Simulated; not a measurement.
# K2Zn2Sb2, PBE: a self-consistent calculation at fixed positions

Program: an electronic-structure code (development build), plane waves with its own PAW datasets. The cell is strained, with displaced atoms. It was generated, and needn't be a real material.

## Input

Lengths are in Å, energies in eV and positions fractional. Keys for the starting density, mixing and convergence are left out.

```yaml
crystal:
  lattice:
    - [4.678017, 0.026069, -0.0378]
    - [-2.316432, 3.96579, 0.0195]
    - [-0.087423, 0.001603, 10.816145]
  atoms:
    - { symbol: K, position: [0.024388, 0.04373, 0.995071] }
    - { symbol: K, position: [0.013036, 0.021623, 0.503556] }
    - { symbol: Zn, position: [0.326283, 0.652165, 0.736703] }
    - { symbol: Zn, position: [0.625497, 0.324184, 0.248864] }
    - { symbol: Sb, position: [0.316411, 0.640325, 0.252764] }
    - { symbol: Sb, position: [0.64743, 0.344538, 0.757067] }
kpoints:
  mp_grid: { grid: [5, 5, 2], shift: [0.0, 0.5, 0.0] }
magnetization:
  spin_polarized: false
scf:
  occupations: { method: fermi_dirac, width: 0.0907 }
  lower_state_search: "off"
hamiltonian:
  pseudopotentials: { kind: paw }
  xc: pbe
basis:
  ecutwfc: 420
```

## Result

- Free energy: -22684.8799 eV per cell, -3780.8133 eV per atom (its zero depends on the PAW datasets)
- Energy extrapolated to zero smearing: -22684.8797 eV per cell
- Valence electrons: 72
- k-points at the start of the run: 26
- Spin: not polarised

Electrons near each atom are the smooth valence density's integral over a sphere (radii in Å: K 1.40, Zn 1.40, Sb 1.40). The spheres may overlap, only waves up to 11 Å⁻¹ are summed, and the values aren't ionic charges.

| Atom | Electrons |
|---|---|
| K 1 | 7.82 |
| K 2 | 7.83 |
| Zn 3 | 11.17 |
| Zn 4 | 11.18 |
| Sb 5 | 13.17 |
| Sb 6 | 13.17 |

Long-wave Fourier components of the smooth valence density, as the integral over the cell of the density times exp(-iG·r), in electrons:

| h k l | d, Å | Re | Im |
|---|---|---|---|
| 0 0 1 | 10.815 | -0.50 | 0.39 |
| 0 0 2 | 5.407 | -31.7 | -0.24 |
| 1 0 0 | 4.052 | -9.93 | -4.46 |
| 1 -1 0 | 4.013 | -3.55 | -0.05 |
| 0 1 0 | 3.979 | -10.8 | -3.88 |
| 1 0 -1 | 3.812 | 3.22 | 0.31 |
| 1 -1 -1 | 3.779 | -2.00 | -1.26 |
| 1 0 1 | 3.778 | -3.05 | 1.42 |
| 1 -1 1 | 3.745 | 2.40 | -0.68 |
| 0 1 1 | 3.735 | 1.00 | -2.09 |
| 0 1 -1 | 3.733 | -0.80 | -1.98 |
| 0 0 3 | 3.605 | 1.27 | 1.28 |
| 1 0 -2 | 3.264 | 32.0 | 1.11 |
| 1 -1 -2 | 3.244 | 23.1 | 1.66 |

This state isn't known to be the ground state.
